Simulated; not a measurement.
# Cs4Se6Ge2, r2SCAN: a self-consistent calculation at fixed positions

Program: an electronic-structure code (development build), plane waves with its own PAW datasets. The cell is a known structure type with other elements put in, at an estimated volume. It was generated, and needn't be a real material.

## Input

Lengths are in Å, energies in eV and positions fractional. Keys for the starting density, mixing and convergence are left out.

```yaml
crystal:
  lattice:
    - [0.0, 7.1328, 0.0]
    - [6.942306, -3.5664, 0.0]
    - [-1.300394, 3.5664, -8.236719]
  atoms:
    - { symbol: Cs, position: [0.8099, 0.4377, 0.8179] }
    - { symbol: Cs, position: [0.1901, 0.5623, 0.1821] }
    - { symbol: Se, position: [0.1117, 0.8156, 0.5922] }
    - { symbol: Se, position: [0.8883, 0.1844, 0.4078] }
    - { symbol: Ge, position: [0.1197, 0.054, 0.8146] }
    - { symbol: Ge, position: [0.8803, 0.946, 0.1854] }
    - { symbol: Se, position: [0.2864, 0.0, 0.0] }
    - { symbol: Se, position: [0.7136, 0.0, 0.0] }
    - { symbol: Cs, position: [0.586, 0.8029, 0.6309] }
    - { symbol: Cs, position: [0.414, 0.1971, 0.3691] }
    - { symbol: Se, position: [0.2984, 0.372, 0.7752] }
    - { symbol: Se, position: [0.7016, 0.628, 0.2248] }
kpoints:
  mp_grid: { grid: [3, 3, 3], shift: [0.0, 0.0, 0.5] }
magnetization:
  spin_polarized: false
scf:
  occupations: { method: fermi_dirac }
  lower_state_search: "off"
hamiltonian:
  pseudopotentials: { kind: paw }
  xc: r2scan
basis:
  ecutwfc: 500
```

## Result

- Free energy: -64229.9747 eV per cell, -5352.4979 eV per atom (its zero depends on the PAW datasets)
- Energy extrapolated to zero smearing: -64229.9742 eV per cell
- Valence electrons: 160
- k-points at the start of the run: 10
- Spin: not polarised

Electrons near each atom are the smooth valence density's integral over a sphere (radii in Å: Cs 1.40, Se 1.40, Ge 1.40). The spheres may overlap, only waves up to 11 Å⁻¹ are summed, and the values aren't ionic charges.

| Atom | Electrons |
|---|---|
| Cs 1 | 6.70 |
| Cs 2 | 6.70 |
| Se 3 | 15.11 |
| Se 4 | 15.11 |
| Ge 5 | 13.00 |
| Ge 6 | 13.00 |
| Se 7 | 14.98 |
| Se 8 | 14.98 |
| Cs 9 | 6.69 |
| Cs 10 | 6.69 |
| Se 11 | 15.12 |
| Se 12 | 15.12 |

Long-wave Fourier components of the smooth valence density, as its integral over the cell times exp(-iG·r), in electrons:

| h k l | d, Å | Re | Im |
|---|---|---|---|
| 0 0 1 | 8.237 | 15.9 | 0.00 |
| 0 1 0 | 6.857 | 36.4 | 0.00 |
| 1 0 0 | 6.055 | 18.6 | 0.00 |
| 1 -1 1 | 6.055 | 18.6 | 0.00 |
| 1 0 1 | 5.770 | 27.3 | 0.00 |
| 1 -1 0 | 5.770 | 27.3 | 0.00 |
| 0 1 -1 | 5.728 | 8.03 | 0.00 |
| 0 1 1 | 4.907 | 25.7 | 0.00 |
| 1 0 -1 | 4.303 | -46.0 | 0.00 |
| 1 -1 2 | 4.303 | -46.0 | 0.00 |
| 0 0 2 | 4.118 | -10.6 | 0.00 |
| 1 0 2 | 4.007 | -1.89 | 0.00 |
| 1 -1 -1 | 4.007 | -1.89 | 0.00 |
| 1 1 0 | 3.862 | 7.97 | 0.00 |

This state isn't known to be the ground state.
